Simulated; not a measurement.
# ScP, a composed functional: a self-consistent calculation at fixed positions

Program: an electronic-structure code (development build), plane waves with its own PAW datasets. The cell is a known structure type with other elements put in, at an estimated volume. It was generated, and needn't be a real material.

## Input

Lengths are in Å, energies in eV and positions fractional. Keys for the starting density, mixing and convergence are left out.

```yaml
crystal:
  lattice:
    - [0.0, 2.643516, 2.643516]
    - [2.643516, 0.0, 2.643516]
    - [2.643516, 2.643516, 0.0]
  atoms:
    - { symbol: Sc, position: [0.0, 0.0, 0.0] }
    - { symbol: P, position: [0.5, 0.5, 0.5] }
kpoints:
  mp_grid: { grid: [4, 4, 4], shift: [0, 0, 0] }
magnetization:
  spin_polarized: false
scf:
  occupations: { method: fermi_dirac, width: 0.0127 }
hamiltonian:
  pseudopotentials: { kind: paw }
  xc:
    exchange: hjs_pbesol
    correlation: pbesol
    exx: { coeff: 0.219, omega: 0.294 }
basis:
  ecutwfc: 420
```

## Result

The hybrid ran on the mesh above. Its free energy and density were then corrected to a 6×6×6 mesh, by adding the change that a PBEsol run showed between the two meshes.

- Free energy: -2865.5577 eV per cell, -1432.7788 eV per atom (its zero depends on the PAW datasets)
- Valence electrons: 16
- k-points at the start of the run: 8
- Spin: not polarised

Electrons near each atom are the smooth valence density's integral over a sphere (radii in Å: Sc 1.40, P 1.39). The spheres may overlap, only waves up to 11 Å⁻¹ are summed, and the values aren't ionic charges.

| Atom | Electrons |
|---|---|
| Sc 1 | 9.58 |
| P 2 | 4.71 |

Long-wave Fourier components of the smooth valence density, as its integral over the cell times exp(-iG·r), in electrons:

| h k l | d, Å | Re | Im |
|---|---|---|---|
| 0 0 1 | 3.053 | 4.44 | 0.00 |
| 0 1 0 | 3.053 | 4.44 | 0.00 |
| 1 0 0 | 3.053 | 4.44 | 0.00 |
| 1 1 1 | 3.053 | 4.44 | 0.00 |
| 0 1 1 | 2.643 | 6.87 | 0.00 |
| 1 0 1 | 2.643 | 6.87 | 0.00 |
| 1 1 0 | 2.643 | 6.87 | 0.00 |
| 0 1 -1 | 1.869 | 3.78 | 0.00 |
| 1 0 -1 | 1.869 | 3.78 | 0.00 |
| 1 1 2 | 1.869 | 3.78 | 0.00 |
| 1 2 1 | 1.869 | 3.78 | 0.00 |
| 1 -1 0 | 1.869 | 3.78 | 0.00 |
| 2 1 1 | 1.869 | 3.78 | 0.00 |
| 1 1 -1 | 1.594 | 2.93 | 0.00 |

This state isn't known to be the ground state.
